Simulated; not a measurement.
# Cu2Li4P2, PBE: a self-consistent calculation at fixed positions

Program: an electronic-structure code (development build), plane waves with its own PAW datasets. The cell is a crystal's, with a point defect. It was generated, and needn't be a real material.

## Input

Lengths are in Å, energies in eV and positions fractional. Keys for the starting density, mixing and convergence are left out.

```yaml
crystal:
  lattice:
    - [4.170635, -0.006674, 0.010267]
    - [-2.091097, 3.554865, 0.039424]
    - [0.019551, 0.097975, 7.795936]
  atoms:
    - { symbol: Cu, position: [0.048783, 0.027186, 0.205647] }
    - { symbol: Li, position: [0.073183, 0.022409, 0.763366] }
    - { symbol: P, position: [0.650556, 0.321858, 0.258524] }
    - { symbol: P, position: [0.265476, 0.629936, 0.776587] }
    - { symbol: Li, position: [0.650404, 0.308417, 0.578872] }
    - { symbol: Li, position: [0.367813, 0.738441, 0.047766] }
    - { symbol: Li, position: [0.681852, 0.377871, 0.906492] }
    - { symbol: Cu, position: [0.273074, 0.626138, 0.401445] }
kpoints:
  mp_grid: { grid: [5, 5, 3], shift: [0.0, 0.5, 0.0] }
magnetization:
  spin_polarized: false
scf:
  occupations: { method: gaussian, width: 0.0182 }
  lower_state_search: "off"
hamiltonian:
  pseudopotentials: { kind: paw }
  xc: pbe
basis:
  ecutwfc: 420
```

## Result

- Free energy: -15582.9763 eV per cell, -1947.8720 eV per atom (its zero depends on the PAW datasets)
- Energy extrapolated to zero smearing: -15582.9760 eV per cell
- Valence electrons: 60
- k-points at the start of the run: 38
- Spin: not polarised

Electrons near each atom are the smooth valence density's integral over a sphere (radii in Å: Cu 1.40, Li 1.40, P 1.39). The spheres may overlap, only waves up to 11 Å⁻¹ are summed, and the values aren't ionic charges.

| Atom | Electrons |
|---|---|
| Cu 1 | 18.62 |
| Li 2 | 3.26 |
| P 3 | 4.64 |
| P 4 | 4.59 |
| Li 5 | 2.77 |
| Li 6 | 3.07 |
| Li 7 | 2.95 |
| Cu 8 | 18.31 |

Long-wave Fourier components of the smooth valence density, as the integral over the cell of the density times exp(-iG·r), in electrons:

| h k l | d, Å | Re | Im |
|---|---|---|---|
| 0 0 1 | 7.794 | -6.59 | -23.3 |
| 0 0 2 | 3.897 | -12.3 | 7.33 |
| 1 -1 0 | 3.602 | 1.86 | 7.28 |
| 1 0 0 | 3.591 | 9.37 | -19.7 |
| 0 1 0 | 3.551 | 1.27 | 6.52 |
| 1 0 1 | 3.283 | -5.48 | -1.31 |
| 1 -1 -1 | 3.280 | 6.27 | -0.62 |
| 0 1 1 | 3.262 | 14.7 | -14.6 |
| 1 -1 1 | 3.259 | 14.9 | -16.9 |
| 1 0 -1 | 3.241 | 15.4 | 19.4 |
| 0 1 -1 | 3.201 | 9.06 | 1.05 |
| 1 0 2 | 2.663 | -4.10 | -7.34 |
| 0 1 2 | 2.658 | -25.7 | -11.2 |
| 1 -1 -2 | 2.656 | -5.70 | 19.6 |

This state isn't known to be the ground state.
